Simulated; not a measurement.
# Cr4O6, a composed functional: a self-consistent calculation at fixed positions

Program: an electronic-structure code (development build), plane waves with its own PAW datasets. The cell is strained, with displaced atoms. It was generated, and needn't be a real material.

## Input

Lengths are in Å, energies in eV and positions fractional. Keys for the starting density, mixing and convergence are left out.

```yaml
crystal:
  lattice:
    - [5.46130371, -0.07192785, -0.06870663]
    - [3.0735513, 4.3319734, -0.13743934]
    - [3.05858536, 1.4615227, 3.9421578]
  atoms:
    - { symbol: Cr, position: [0.10027868, 0.10516769, 0.09638336], spin: 3.0 }
    - { symbol: Cr, position: [0.40138166, 0.39812894, 0.40636623], spin: 3.0 }
    - { symbol: Cr, position: [0.90221651, 0.89850809, 0.89518955], spin: 3.0 }
    - { symbol: Cr, position: [0.59655183, 0.60552433, 0.60197684], spin: 3.0 }
    - { symbol: O, position: [0.69327758, 0.80346096, 0.25228418] }
    - { symbol: O, position: [0.25215402, 0.69205344, 0.80270317] }
    - { symbol: O, position: [0.79858467, 0.24789855, 0.70108067] }
    - { symbol: O, position: [0.30444172, 0.19876807, 0.74859989] }
    - { symbol: O, position: [0.74929361, 0.30504119, 0.19637906] }
    - { symbol: O, position: [0.20837185, 0.75011153, 0.29398624] }
kpoints:
  mp_grid: { grid: [4, 4, 5], shift: [0.5, 0.5, 0.0] }
magnetization:
  spin_polarized: true
scf:
  occupations: { method: fermi_dirac }
hamiltonian:
  pseudopotentials: { kind: paw }
  xc: { exchange: r2scan, correlation: pbe }
basis:
  ecutwfc: 500
```

## Result

- Free energy: -16917.0084 eV per cell, -1691.7008 eV per atom (its zero depends on the PAW datasets)
- Energy extrapolated to zero smearing: -16916.9340 eV per cell
- Valence electrons: 92
- k-points at the start of the run: 40
- Spin: collinear
- Total spin moment of the cell: about 0.0 μB

Electrons near each atom are the smooth valence density's integral over a sphere (radii in Å: Cr 1.40, O 0.95). The spheres may overlap, only waves up to 11 Å⁻¹ are summed, and the values aren't ionic charges. The spin moments are the program's own, from other spheres that don't overlap.

| Atom | Electrons | Spin moment, μB |
|---|---|---|
| Cr 1 | 18.60 | -0.73 |
| Cr 2 | 18.83 | 0.68 |
| Cr 3 | 18.51 | 0.81 |
| Cr 4 | 18.68 | -0.74 |
| O 5 | 6.58 | 0.00 |
| O 6 | 6.55 | 0.00 |
| O 7 | 6.46 | 0.00 |
| O 8 | 6.74 | 0.00 |
| O 9 | 6.50 | 0.00 |
| O 10 | 6.45 | 0.00 |

Long-wave Fourier components of the smooth valence density, as its integral over the cell times exp(-iG·r), in electrons:

| h k l | d, Å | Re | Im |
|---|---|---|---|
| 1 1 1 | 4.477 | -0.91 | -0.26 |
| 1 0 0 | 4.155 | -0.85 | -0.34 |
| 0 1 0 | 4.126 | -0.16 | -0.05 |
| 0 0 1 | 4.013 | 0.08 | 0.87 |
| 1 1 0 | 3.684 | 21.7 | -0.26 |
| 1 0 1 | 3.671 | 22.5 | 0.08 |
| 0 1 1 | 3.518 | 20.9 | -0.15 |
| 2 1 1 | 2.723 | -35.7 | 0.51 |
| 1 2 1 | 2.644 | -35.4 | 0.65 |
| 1 1 2 | 2.580 | -34.4 | 0.05 |
| 1 -1 0 | 2.503 | 24.5 | 0.76 |
| 0 1 -1 | 2.493 | 24.2 | -0.24 |
| 1 0 -1 | 2.455 | 24.7 | -0.30 |
| 2 2 1 | 2.325 | -0.47 | -0.42 |

This state isn't known to be the ground state.
